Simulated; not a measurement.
# CuO6TeBa2, a composed functional: a self-consistent calculation at fixed positions

Program: an electronic-structure code (development build), plane waves with its own PAW datasets. The cell is disordered. It was generated, and needn't be a real material.

## Input

Lengths are in Å, energies in eV and positions fractional. Keys for the starting density, mixing and convergence are left out.

```yaml
crystal:
  lattice:
    - [4.633226, -0.289427, -0.787537]
    - [-0.365998, 6.834214, 0.230751]
    - [-0.090949, -0.174077, 4.707092]
  atoms:
    - { symbol: Cu, position: [0.567526, 0.879056, 0.915874] }
    - { symbol: O, position: [0.98712, 0.491061, 0.082239] }
    - { symbol: O, position: [0.4505, 0.250046, 0.134412] }
    - { symbol: O, position: [0.442722, 0.955414, 0.3783] }
    - { symbol: O, position: [0.664877, 0.58584, 0.979221] }
    - { symbol: Te, position: [0.659042, 0.30019, 0.780145] }
    - { symbol: O, position: [0.234733, 0.363624, 0.821024] }
    - { symbol: O, position: [0.264274, 0.681043, 0.136319] }
    - { symbol: Ba, position: [0.989683, 0.15336, 0.348305] }
    - { symbol: Ba, position: [0.998734, 0.666475, 0.584306] }
kpoints:
  mp_grid: { grid: [4, 3, 4], shift: [0.0, 0.5, 0.0] }
magnetization:
  spin_polarized: false
scf:
  occupations: { method: gaussian, width: 0.0323 }
  lower_state_search: "off"
hamiltonian:
  pseudopotentials: { kind: paw }
  xc: { exchange: r2scan, correlation: pbesol }
basis:
  ecutwfc: 500
```

## Result

- Free energy: -28995.3836 eV per cell, -2899.5384 eV per atom (its zero depends on the PAW datasets)
- Energy extrapolated to zero smearing: -28995.3824 eV per cell
- Valence electrons: 91
- k-points at the start of the run: 26
- Spin: not polarised

Electrons near each atom are the smooth valence density's integral over a sphere (radii in Å: Cu 1.40, O 0.95, Te 1.40, Ba 1.40). The spheres may overlap, only waves up to 11 Å⁻¹ are summed, and the values aren't ionic charges.

| Atom | Electrons |
|---|---|
| Cu 1 | 18.24 |
| O 2 | 5.59 |
| O 3 | 5.57 |
| O 4 | 5.48 |
| O 5 | 5.57 |
| Te 6 | 14.26 |
| O 7 | 5.61 |
| O 8 | 5.46 |
| Ba 9 | 7.52 |
| Ba 10 | 7.47 |

Long-wave Fourier components of the smooth valence density, as its integral over the cell times exp(-iG·r), in electrons:

| h k l | d, Å | Re | Im |
|---|---|---|---|
| 0 1 0 | 6.797 | -1.96 | -1.38 |
| 0 0 1 | 4.630 | 23.2 | 9.69 |
| 1 0 0 | 4.594 | -17.5 | 8.48 |
| 1 -1 0 | 4.042 | -18.4 | 4.57 |
| 0 1 -1 | 3.871 | -7.86 | 9.53 |
| 0 1 1 | 3.783 | -1.94 | 1.54 |
| 1 0 -1 | 3.613 | -4.19 | 15.8 |
| 1 1 0 | 3.607 | -13.5 | -1.46 |
| 0 2 0 | 3.398 | -8.63 | 13.6 |
| 1 -1 -1 | 3.297 | -2.64 | 10.7 |
| 1 1 -1 | 3.093 | -7.55 | -1.03 |
| 1 0 1 | 2.995 | -28.0 | -2.23 |
| 1 -2 0 | 2.907 | 9.38 | 20.4 |
| 1 -1 1 | 2.843 | -3.20 | 8.76 |

This state isn't known to be the ground state.
